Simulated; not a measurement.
# Cs2Ni2Cl6, PBE: a self-consistent calculation at fixed positions

Program: an electronic-structure code (development build), plane waves with its own PAW datasets. The cell is disordered. It was generated, and needn't be a real material.

## Input

Lengths are in Å, energies in eV and positions fractional. Keys for the starting density, mixing and convergence are left out.

```yaml
crystal:
  lattice:
    - [6.374401, 0.143564, -0.538411]
    - [-1.091787, 6.977263, 0.389539]
    - [-0.228437, 0.825177, 6.502482]
  atoms:
    - { symbol: Cs, position: [0.995818, 0.42876, 0.920846] }
    - { symbol: Cs, position: [0.245515, 0.901745, 0.246894] }
    - { symbol: Ni, position: [0.832218, 0.490617, 0.386272] }
    - { symbol: Ni, position: [0.41586, 0.798479, 0.786724] }
    - { symbol: Cl, position: [0.802922, 0.788908, 0.547369] }
    - { symbol: Cl, position: [0.493143, 0.178434, 0.752661] }
    - { symbol: Cl, position: [0.134897, 0.198955, 0.558895] }
    - { symbol: Cl, position: [0.488706, 0.53194, 0.548131] }
    - { symbol: Cl, position: [0.86341, 0.96502, 0.841134] }
    - { symbol: Cl, position: [0.736109, 0.120988, 0.389541] }
kpoints:
  mp_grid: { grid: [3, 3, 3], shift: [0.0, 0.0, 0.0] }
magnetization:
  spin_polarized: false
scf:
  occupations: { method: fermi_dirac }
  lower_state_search: "off"
hamiltonian:
  pseudopotentials: { kind: paw }
  xc: pbe
basis:
  ecutwfc: 420
```

## Result

- Free energy: -29497.1299 eV per cell, -2949.7130 eV per atom (its zero depends on the PAW datasets)
- Energy extrapolated to zero smearing: -29496.8533 eV per cell
- Valence electrons: 96
- k-points at the start of the run: 14
- Spin: not polarised

Electrons near each atom are the smooth valence density's integral over a sphere (radii in Å: Cs 1.40, Ni 1.38, Cl 1.28). The spheres may overlap, only waves up to 11 Å⁻¹ are summed, and the values aren't ionic charges.

| Atom | Electrons |
|---|---|
| Cs 1 | 6.68 |
| Cs 2 | 6.69 |
| Ni 3 | 16.98 |
| Ni 4 | 16.89 |
| Cl 5 | 6.20 |
| Cl 6 | 6.10 |
| Cl 7 | 6.10 |
| Cl 8 | 6.15 |
| Cl 9 | 6.17 |
| Cl 10 | 6.15 |

Long-wave Fourier components of the smooth valence density, as its integral over the cell times exp(-iG·r), in electrons:

| h k l | d, Å | Re | Im |
|---|---|---|---|
| 0 1 0 | 6.904 | -1.65 | 8.97 |
| 0 0 1 | 6.419 | -21.2 | 14.8 |
| 1 0 0 | 6.312 | -1.87 | 10.7 |
| 0 1 1 | 5.162 | 1.57 | 16.0 |
| 1 -1 0 | 4.958 | -15.1 | -0.12 |
| 1 0 -1 | 4.725 | -13.4 | 3.08 |
| 1 1 0 | 4.407 | -3.45 | -24.8 |
| 1 -1 -1 | 4.358 | 11.6 | 6.77 |
| 0 1 -1 | 4.345 | 20.6 | -7.50 |
| 1 0 1 | 4.306 | 9.44 | -31.7 |
| 1 1 1 | 3.711 | 1.63 | 6.73 |
| 1 -1 1 | 3.598 | -26.1 | 12.1 |
| 1 1 -1 | 3.560 | 3.90 | 5.72 |
| 0 2 0 | 3.452 | 4.30 | 8.73 |

This state isn't known to be the ground state.
